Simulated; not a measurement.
# Li4Mn2Si2Br8, r2SCAN: a self-consistent calculation at fixed positions

Program: an electronic-structure code (development build), plane waves with its own PAW datasets. The cell is a known structure type with other elements put in, at an estimated volume. It was generated, and needn't be a real material.

## Input

Lengths are in Å, energies in eV and positions fractional. Keys for the starting density, mixing and convergence are left out.

```yaml
crystal:
  lattice:
    - [8.065676, 0.0, 0.0]
    - [0.0, 6.857607, 0.0]
    - [0.0, 0.0, 6.347602]
  atoms:
    - { symbol: Li, position: [0.7503, 0.8312, 0.995] }
    - { symbol: Li, position: [0.7497, 0.1688, 0.495] }
    - { symbol: Li, position: [0.2497, 0.8312, 0.995] }
    - { symbol: Li, position: [0.2503, 0.1688, 0.495] }
    - { symbol: Mn, position: [0.5, 0.33172, 0.9968] }
    - { symbol: Mn, position: [0.0, 0.66828, 0.4968] }
    - { symbol: Si, position: [0.0, 0.3209, 0.9851] }
    - { symbol: Si, position: [0.5, 0.6791, 0.4851] }
    - { symbol: Br, position: [0.5, 0.6868, 0.1569] }
    - { symbol: Br, position: [0.0, 0.3132, 0.6569] }
    - { symbol: Br, position: [0.5, 0.3867, 0.5804] }
    - { symbol: Br, position: [0.0, 0.6133, 0.0804] }
    - { symbol: Br, position: [0.7887, 0.1799, 0.0979] }
    - { symbol: Br, position: [0.7113, 0.8201, 0.5979] }
    - { symbol: Br, position: [0.2113, 0.1799, 0.0979] }
    - { symbol: Br, position: [0.2887, 0.8201, 0.5979] }
kpoints:
  mp_grid: { grid: [3, 3, 3], shift: [0.5, 0.0, 0.5] }
magnetization:
  spin_polarized: false
scf:
  occupations: { method: cold, width: 0.0206 }
  lower_state_search: "off"
hamiltonian:
  pseudopotentials: { kind: paw }
  xc: r2scan
basis:
  ecutwfc: 500
```

## Result

- Free energy: -32239.8439 eV per cell, -2014.9902 eV per atom (its zero depends on the PAW datasets)
- Energy extrapolated to zero smearing: -32239.8442 eV per cell
- Valence electrons: 106
- k-points at the start of the run: 8
- Spin: not polarised

Electrons near each atom are the smooth valence density's integral over a sphere (radii in Å: Li 1.40, Mn 1.40, Si 1.40, Br 1.40). The spheres may overlap, only waves up to 11 Å⁻¹ are summed, and the values aren't ionic charges.

| Atom | Electrons |
|---|---|
| Li 1 | 2.71 |
| Li 2 | 2.71 |
| Li 3 | 2.71 |
| Li 4 | 2.71 |
| Mn 5 | 14.17 |
| Mn 6 | 14.17 |
| Si 7 | 4.73 |
| Si 8 | 4.73 |
| Br 9 | 6.39 |
| Br 10 | 6.39 |
| Br 11 | 6.35 |
| Br 12 | 6.35 |
| Br 13 | 6.38 |
| Br 14 | 6.38 |
| Br 15 | 6.38 |
| Br 16 | 6.38 |

Long-wave Fourier components of the smooth valence density, as its integral over the cell times exp(-iG·r), in electrons:

| h k l | d, Å | Re | Im |
|---|---|---|---|
| 0 1 0 | 6.858 | -14.6 | 0.00 |
| 1 1 0 | 5.224 | 0.00 | 11.3 |
| 1 -1 0 | 5.224 | 0.00 | -11.3 |
| 1 0 1 | 4.988 | -14.1 | 0.62 |
| 1 0 -1 | 4.988 | -14.1 | -0.62 |
| 0 1 1 | 4.658 | 0.91 | -22.3 |
| 0 1 -1 | 4.658 | -0.91 | -22.3 |
| 1 1 1 | 4.034 | 7.85 | -0.55 |
| 1 1 -1 | 4.034 | 7.85 | 0.55 |
| 1 -1 1 | 4.034 | 7.85 | -0.55 |
| 1 -1 -1 | 4.034 | 7.85 | 0.55 |
| 2 0 0 | 4.033 | 22.0 | 0.00 |
| 2 1 0 | 3.476 | -29.5 | 0.00 |
| 2 -1 0 | 3.476 | -29.5 | 0.00 |

This state isn't known to be the ground state.
